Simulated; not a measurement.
# CoMn, LDA: a self-consistent calculation at fixed positions

Program: an electronic-structure code (development build), plane waves with its own PAW datasets. The cell is a known structure type with other elements put in, at an estimated volume. It was generated, and needn't be a real material.

## Input

Lengths are in Å, energies in eV and positions fractional. Keys for the starting density, mixing and convergence are left out.

```yaml
crystal:
  lattice:
    - [3.66317721, 1.8315886, 1.8315886]
    - [1.8315886, 3.66317721, 1.8315886]
    - [1.8315886, 1.8315886, 3.66317721]
  atoms:
    - { symbol: Co, position: [0.0, 0.0, 0.0], spin: 2.35, spin_axis: [-0.87951, 0.17824, 0.44124] }
    - { symbol: Mn, position: [0.5, 0.5, 0.5], spin: 3.53, spin_axis: [0.71976, -0.48449, 0.4972] }
kpoints:
  mp_grid: { grid: [8, 8, 8], shift: [0.0, 0.0, 0.0] }
magnetization:
  noncollinear: true
  spin_orbit: false
scf:
  occupations: { method: fermi_dirac, width: 0.1224 }
hamiltonian:
  pseudopotentials: { kind: paw }
  xc: lda
basis:
  ecutwfc: 420
```

## Result

The moments were held by a constraint that the input above leaves out: spin_locking {"lock_directions": true}.

- Free energy: -8903.3408 eV per cell, -4451.6704 eV per atom (its zero depends on the PAW datasets)
- Energy extrapolated to zero smearing: -8903.2469 eV per cell
- Valence electrons: 32
- k-points at the start of the run: 65
- Spin: spinor wavefunctions
- Total spin moment of the cell: about (0.0, -0.4, 0.9) μB

Electrons near each atom are the smooth valence density's integral over a sphere (radii in Å: Co 1.39, Mn 1.40). The spheres may overlap, only waves up to 11 Å⁻¹ are summed, and the values aren't ionic charges. The spin moments are the program's own, under a smooth weight round each atom that overlaps its neighbours', so an atom can show some of a neighbour's spin and they needn't add up to the total.

| Atom | Electrons | Spin moment (x, y, z), μB |
|---|---|---|
| Co 1 | 16.78 | -0.72, 0.14, 0.38 |
| Mn 2 | 14.75 | 0.73, -0.49, 0.51 |

Long-wave Fourier components of the smooth valence density, as its integral over the cell times exp(-iG·r), in electrons:

| h k l | d, Å | Re | Im |
|---|---|---|---|
| 1 1 1 | 4.230 | 2.15 | 0.00 |
| 0 1 0 | 2.209 | 2.15 | 0.00 |
| 0 0 1 | 2.209 | 2.15 | 0.00 |
| 1 0 0 | 2.209 | 2.15 | 0.00 |
| 0 1 1 | 2.115 | 17.8 | 0.00 |
| 1 0 1 | 2.115 | 17.8 | 0.00 |
| 1 1 0 | 2.115 | 17.8 | 0.00 |
| 2 2 2 | 2.115 | 17.8 | 0.00 |
| 1 2 1 | 1.832 | 15.5 | 0.00 |
| 1 1 2 | 1.832 | 15.5 | 0.00 |
| 2 1 1 | 1.832 | 15.5 | 0.00 |
| 1 2 2 | 1.681 | 1.96 | 0.00 |
| 2 2 1 | 1.681 | 1.96 | 0.00 |
| 2 1 2 | 1.681 | 1.96 | 0.00 |
